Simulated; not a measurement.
# Si4, PBE: a self-consistent calculation at fixed positions

Program: an electronic-structure code (development build), plane waves with its own PAW datasets. The cell is a known structure type with other elements put in, at an estimated volume. It was generated, and needn't be a real material.

## Input

Lengths are in Å, energies in eV and positions fractional. Keys for the starting density, mixing and convergence are left out.

```yaml
crystal:
  lattice:
    - [2.130112, 3.605349, 0.0]
    - [2.130112, -3.605349, 0.0]
    - [0.0, 0.0, -4.254564]
  atoms:
    - { symbol: Si, position: [0.1525, 0.8475, 0.9215] }
    - { symbol: Si, position: [0.3475, 0.6525, 0.4215] }
    - { symbol: Si, position: [0.8475, 0.1525, 0.0785] }
    - { symbol: Si, position: [0.6525, 0.3475, 0.5785] }
kpoints:
  mp_grid: { grid: [5, 5, 4], shift: [0.0, 0.0, 0.5] }
magnetization:
  spin_polarized: false
scf:
  occupations: { method: gaussian, width: 0.0587 }
  lower_state_search: "off"
hamiltonian:
  pseudopotentials: { kind: paw }
  xc: pbe
basis:
  ecutwfc: 420
```

## Result

- Free energy: -2541.0461 eV per cell, -635.2615 eV per atom (its zero depends on the PAW datasets)
- Energy extrapolated to zero smearing: -2541.0425 eV per cell
- Valence electrons: 16
- k-points at the start of the run: 18
- Spin: not polarised

Electrons near each atom are the smooth valence density's integral over a sphere (radii in Å: Si 1.40). The spheres may overlap, only waves up to 11 Å⁻¹ are summed, and the values aren't ionic charges.

| Atom | Electrons |
|---|---|
| Si 1 | 3.51 |
| Si 2 | 3.51 |
| Si 3 | 3.51 |
| Si 4 | 3.51 |

Long-wave Fourier components of the smooth valence density, as its integral over the cell times exp(-iG·r), in electrons:

| h k l | d, Å | Re | Im |
|---|---|---|---|
| 1 -1 0 | 3.605 | -2.19 | 0.00 |
| 0 1 1 | 2.778 | 1.65 | 0.00 |
| 0 1 -1 | 2.778 | 1.65 | 0.00 |
| 1 0 1 | 2.778 | 1.65 | 0.00 |
| 1 0 -1 | 2.778 | 1.65 | 0.00 |
| 1 -1 1 | 2.751 | 1.44 | 0.00 |
| 1 -1 -1 | 2.751 | -1.44 | 0.00 |
| 1 1 0 | 2.130 | 0.58 | 0.00 |
| 0 0 2 | 2.127 | 0.34 | 0.00 |
| 1 -2 1 | 1.878 | 0.31 | 0.00 |
| 1 -2 -1 | 1.878 | 0.31 | 0.00 |
| 2 -1 1 | 1.878 | 0.31 | 0.00 |
| 2 -1 -1 | 1.878 | 0.31 | 0.00 |
| 0 1 2 | 1.840 | 0.31 | 0.00 |

This state isn't known to be the ground state.
